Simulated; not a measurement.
# Y2Li2F8, a composed functional: a self-consistent calculation at fixed positions

Program: an electronic-structure code (development build), plane waves with its own PAW datasets. The cell matches entry 1542247 of the Crystallography Open Database, at 1.010 times its volume per atom.

## Input

Lengths are in Å, energies in eV and positions fractional. Keys for the starting density, mixing and convergence are left out.

```yaml
crystal:
  lattice:
    - [-2.63856771, 2.63856771, 5.48781953]
    - [2.63856771, -2.63856771, 5.48781953]
    - [2.63856771, 2.63856771, -5.48781953]
  atoms:
    - { symbol: "Y", position: [0.5, 0.5, 0.0] }
    - { symbol: "Y", position: [0.25, 0.75, 0.5] }
    - { symbol: Li, position: [0.0, 0.0, 0.0] }
    - { symbol: Li, position: [0.75, 0.25, 0.5] }
    - { symbol: F, position: [0.225, 0.325, 0.4] }
    - { symbol: F, position: [0.075, 0.175, 0.6] }
    - { symbol: F, position: [0.925, 0.825, 0.6] }
    - { symbol: F, position: [0.575, 0.475, 0.4] }
    - { symbol: F, position: [0.525, 0.925, 0.1] }
    - { symbol: F, position: [0.675, 0.075, 0.9] }
    - { symbol: F, position: [0.825, 0.425, 0.9] }
    - { symbol: F, position: [0.175, 0.775, 0.1] }
kpoints:
  mp_grid: { grid: [4, 4, 5], shift: [0.5, 0.5, 0.5] }
magnetization:
  spin_polarized: false
scf:
  occupations: { method: fermi_dirac }
  lower_state_search: "off"
hamiltonian:
  pseudopotentials: { kind: paw }
  xc: { exchange: { b88: 0.61, pbe: 0.39 }, correlation: pbe }
basis:
  ecutwfc: 420
```

## Result

- Free energy: -14618.6798 eV per cell, -1218.2233 eV per atom (its zero depends on the PAW datasets)
- Energy extrapolated to zero smearing: -14618.6798 eV per cell
- Valence electrons: 84
- k-points at the start of the run: 40
- Spin: not polarised

Electrons near each atom are the smooth valence density's integral over a sphere (radii in Å: Y 1.40, Li 1.40, F 0.96). The spheres may overlap, only waves up to 11 Å⁻¹ are summed, and the values aren't ionic charges.

| Atom | Electrons |
|---|---|
| Y 1 | 8.59 |
| Y 2 | 8.59 |
| Li 3 | 5.39 |
| Li 4 | 5.39 |
| F 5 | 6.72 |
| F 6 | 6.72 |
| F 7 | 6.72 |
| F 8 | 6.72 |
| F 9 | 6.72 |
| F 10 | 6.72 |
| F 11 | 6.72 |
| F 12 | 6.72 |

Long-wave Fourier components of the smooth valence density, as its integral over the cell times exp(-iG·r), in electrons:

| h k l | d, Å | Re | Im |
|---|---|---|---|
| 0 1 0 | 4.756 | -1.87 | 1.87 |
| 0 1 -1 | 4.756 | -1.87 | -1.87 |
| 1 0 0 | 4.756 | -1.87 | -1.87 |
| 1 0 -1 | 4.756 | -1.87 | 1.87 |
| 0 2 -1 | 3.086 | 14.5 | 0.00 |
| 1 1 0 | 3.086 | 14.5 | 0.00 |
| 1 1 -2 | 3.086 | 14.5 | 0.00 |
| 2 0 -1 | 3.086 | 14.5 | 0.00 |
| 1 2 -2 | 3.007 | 4.13 | -4.13 |
| 1 2 -1 | 3.007 | 4.13 | 4.13 |
| 2 1 -2 | 3.007 | 4.13 | 4.13 |
| 2 1 -1 | 3.007 | 4.13 | -4.13 |
| 2 2 -2 | 2.744 | -0.06 | 0.00 |
| 1 -1 1 | 2.639 | -14.4 | 0.00 |

This state isn't known to be the ground state.
